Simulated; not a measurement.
# Re2Ga2Si2, PBE: a self-consistent calculation at fixed positions

Program: an electronic-structure code (development build), plane waves with its own PAW datasets. The cell is strained, with displaced atoms. It was generated, and needn't be a real material.

## Input

Lengths are in Å, energies in eV and positions fractional. Keys for the starting density, mixing and convergence are left out.

```yaml
crystal:
  lattice:
    - [3.250737, -0.056907, -0.016409]
    - [-0.056907, 3.223459, 0.085753]
    - [-0.041375, 0.216221, 8.10431]
  atoms:
    - { symbol: Re, position: [0.764509, 0.727232, 0.735498] }
    - { symbol: Re, position: [0.273188, 0.208621, 0.268474] }
    - { symbol: Ga, position: [0.265534, 0.183977, 0.907289] }
    - { symbol: Ga, position: [0.795086, 0.733401, 0.095598] }
    - { symbol: Si, position: [0.695712, 0.762752, 0.418804] }
    - { symbol: Si, position: [0.253904, 0.246443, 0.584149] }
kpoints:
  mp_grid: { grid: [6, 6, 3], shift: [0.0, 0.0, 0.0] }
magnetization:
  spin_polarized: false
scf:
  occupations: { method: fermi_dirac }
  lower_state_search: "off"
hamiltonian:
  pseudopotentials: { kind: paw }
  xc: pbe
basis:
  ecutwfc: 420
```

## Result

- Free energy: -30574.8676 eV per cell, -5095.8113 eV per atom (its zero depends on the PAW datasets)
- Energy extrapolated to zero smearing: -30574.8625 eV per cell
- Valence electrons: 64
- k-points at the start of the run: 56
- Spin: not polarised

Electrons near each atom are the smooth valence density's integral over a sphere (radii in Å: Re 1.40, Ga 1.40, Si 1.40). The spheres may overlap, only waves up to 11 Å⁻¹ are summed, and the values aren't ionic charges.

| Atom | Electrons |
|---|---|
| Re 1 | 13.83 |
| Re 2 | 13.91 |
| Ga 3 | 12.40 |
| Ga 4 | 12.38 |
| Si 5 | 3.96 |
| Si 6 | 3.87 |

Long-wave Fourier components of the smooth valence density, as its integral over the cell times exp(-iG·r), in electrons:

| h k l | d, Å | Re | Im |
|---|---|---|---|
| 0 0 1 | 8.095 | 11.6 | -0.10 |
| 0 0 2 | 4.048 | -10.9 | 0.35 |
| 1 0 0 | 3.249 | 0.73 | -0.35 |
| 0 1 0 | 3.219 | 4.04 | 0.96 |
| 0 1 1 | 3.047 | -3.45 | -0.14 |
| 1 0 -1 | 3.025 | 7.28 | -0.34 |
| 1 0 1 | 3.006 | -3.62 | 0.12 |
| 0 1 -1 | 2.938 | 7.14 | 1.42 |
| 0 0 3 | 2.699 | 1.07 | -0.06 |
| 0 1 2 | 2.587 | 16.7 | 4.32 |
| 1 0 -2 | 2.545 | -16.0 | 2.93 |
| 1 0 2 | 2.523 | 17.4 | -3.88 |
| 0 1 -2 | 2.457 | -15.7 | -4.59 |
| 1 -1 0 | 2.327 | 25.8 | -10.3 |

This state isn't known to be the ground state.
